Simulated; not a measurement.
# Sr8Zn8As12, a composed functional: a self-consistent calculation at fixed positions

Program: an electronic-structure code (development build), plane waves with its own PAW datasets. The cell is strained, with displaced atoms. It was generated, and needn't be a real material.

## Input

Lengths are in Å, energies in eV and positions fractional. Keys for the starting density, mixing and convergence are left out.

```yaml
crystal:
  lattice:
    - [-0.156384, 8.185287, -0.027081]
    - [7.726303, -2.194571, 0.063264]
    - [-1.086242, 2.095746, -9.570799]
  atoms:
    - { symbol: Sr, position: [0.083683, 0.823812, 0.322001] }
    - { symbol: Sr, position: [0.60669, 0.861238, 0.353147] }
    - { symbol: Sr, position: [0.318441, 0.119092, 0.702215] }
    - { symbol: Sr, position: [0.877029, 0.129602, 0.689359] }
    - { symbol: Sr, position: [0.200506, 0.765921, 0.926661] }
    - { symbol: Sr, position: [0.684421, 0.713056, 0.926275] }
    - { symbol: Sr, position: [0.350529, 0.257191, 0.037447] }
    - { symbol: Sr, position: [0.795399, 0.257089, 0.043488] }
    - { symbol: Zn, position: [0.011991, 0.763752, 0.688783] }
    - { symbol: Zn, position: [0.465052, 0.735737, 0.698767] }
    - { symbol: Zn, position: [0.50677, 0.228658, 0.331053] }
    - { symbol: Zn, position: [0.973444, 0.21992, 0.314523] }
    - { symbol: Zn, position: [0.214077, 0.46031, 0.604425] }
    - { symbol: Zn, position: [0.668609, 0.468314, 0.657832] }
    - { symbol: Zn, position: [0.289488, 0.540476, 0.376381] }
    - { symbol: Zn, position: [0.793664, 0.520495, 0.356724] }
    - { symbol: As, position: [0.05294, 0.078703, 0.879915] }
    - { symbol: As, position: [0.522526, 0.98515, 0.838181] }
    - { symbol: As, position: [0.430354, 0.965806, 0.116121] }
    - { symbol: As, position: [0.016485, 0.998768, 0.135276] }
    - { symbol: As, position: [0.078111, 0.514323, 0.162944] }
    - { symbol: As, position: [0.576245, 0.484141, 0.226244] }
    - { symbol: As, position: [0.430881, 0.509848, 0.761148] }
    - { symbol: As, position: [0.925608, 0.461133, 0.783673] }
    - { symbol: As, position: [0.179941, 0.163143, 0.473945] }
    - { symbol: As, position: [0.721266, 0.238474, 0.477578] }
    - { symbol: As, position: [0.289807, 0.80631, 0.53039] }
    - { symbol: As, position: [0.804932, 0.802606, 0.558776] }
kpoints:
  mp_grid: { grid: [3, 3, 2], shift: [0.5, 0.0, 0.0] }
magnetization:
  spin_polarized: false
scf:
  occupations: { method: fermi_dirac, width: 0.013 }
  lower_state_search: "off"
hamiltonian:
  pseudopotentials: { kind: paw }
  xc: { exchange: b88, correlation: pbe }
basis:
  ecutwfc: 420
```

## Result

- Free energy: -113495.8361 eV per cell, -4053.4227 eV per atom (its zero depends on the PAW datasets)
- Energy extrapolated to zero smearing: -113495.8361 eV per cell
- Valence electrons: 356
- k-points at the start of the run: 10
- Spin: not polarised

Electrons near each atom are the smooth valence density's integral over a sphere (radii in Å: Sr 1.40, Zn 1.40, As 1.40). The spheres may overlap, only waves up to 11 Å⁻¹ are summed, and the values aren't ionic charges.

| Atom | Electrons |
|---|---|
| Sr 1 | 8.31 |
| Sr 2 | 8.15 |
| Sr 3 | 8.40 |
| Sr 4 | 8.39 |
| Sr 5 | 8.24 |
| Sr 6 | 8.10 |
| Sr 7 | 8.18 |
| Sr 8 | 8.15 |
| Zn 9 | 11.40 |
| Zn 10 | 12.25 |
| Zn 11 | 11.38 |
| Zn 12 | 11.41 |
| Zn 13 | 11.41 |
| Zn 14 | 11.70 |
| Zn 15 | 11.29 |
| Zn 16 | 11.38 |
| As 17 | 14.32 |
| As 18 | 14.40 |
| As 19 | 14.11 |
| As 20 | 14.21 |
| As 21 | 14.12 |
| As 22 | 14.36 |
| As 23 | 15.02 |
| As 24 | 14.24 |
| As 25 | 14.18 |
| As 26 | 14.33 |
| As 27 | 14.33 |
| As 28 | 14.25 |

Long-wave Fourier components of the smooth valence density, as its integral over the cell times exp(-iG·r), in electrons:

| h k l | d, Å | Re | Im |
|---|---|---|---|
| 0 0 1 | 9.556 | -34.5 | 12.8 |
| 1 0 0 | 7.706 | 2.41 | -11.0 |
| 0 1 0 | 7.631 | -4.37 | -3.11 |
| 1 0 1 | 6.600 | 3.71 | -10.9 |
| 0 1 -1 | 6.332 | 47.5 | -4.39 |
| 1 -1 0 | 6.322 | -1.92 | -5.53 |
| 1 -1 1 | 5.981 | -17.7 | 2.70 |
| 0 1 1 | 5.652 | -3.45 | -2.62 |
| 1 0 -1 | 5.536 | 0.08 | 0.43 |
| 1 1 0 | 4.822 | 19.8 | -25.0 |
| 0 0 2 | 4.778 | -30.0 | -3.38 |
| 1 -1 -1 | 4.768 | 7.18 | -6.79 |
| 1 0 2 | 4.429 | -2.06 | -16.2 |
| 1 1 1 | 4.373 | -2.91 | -14.9 |

This state isn't known to be the ground state.
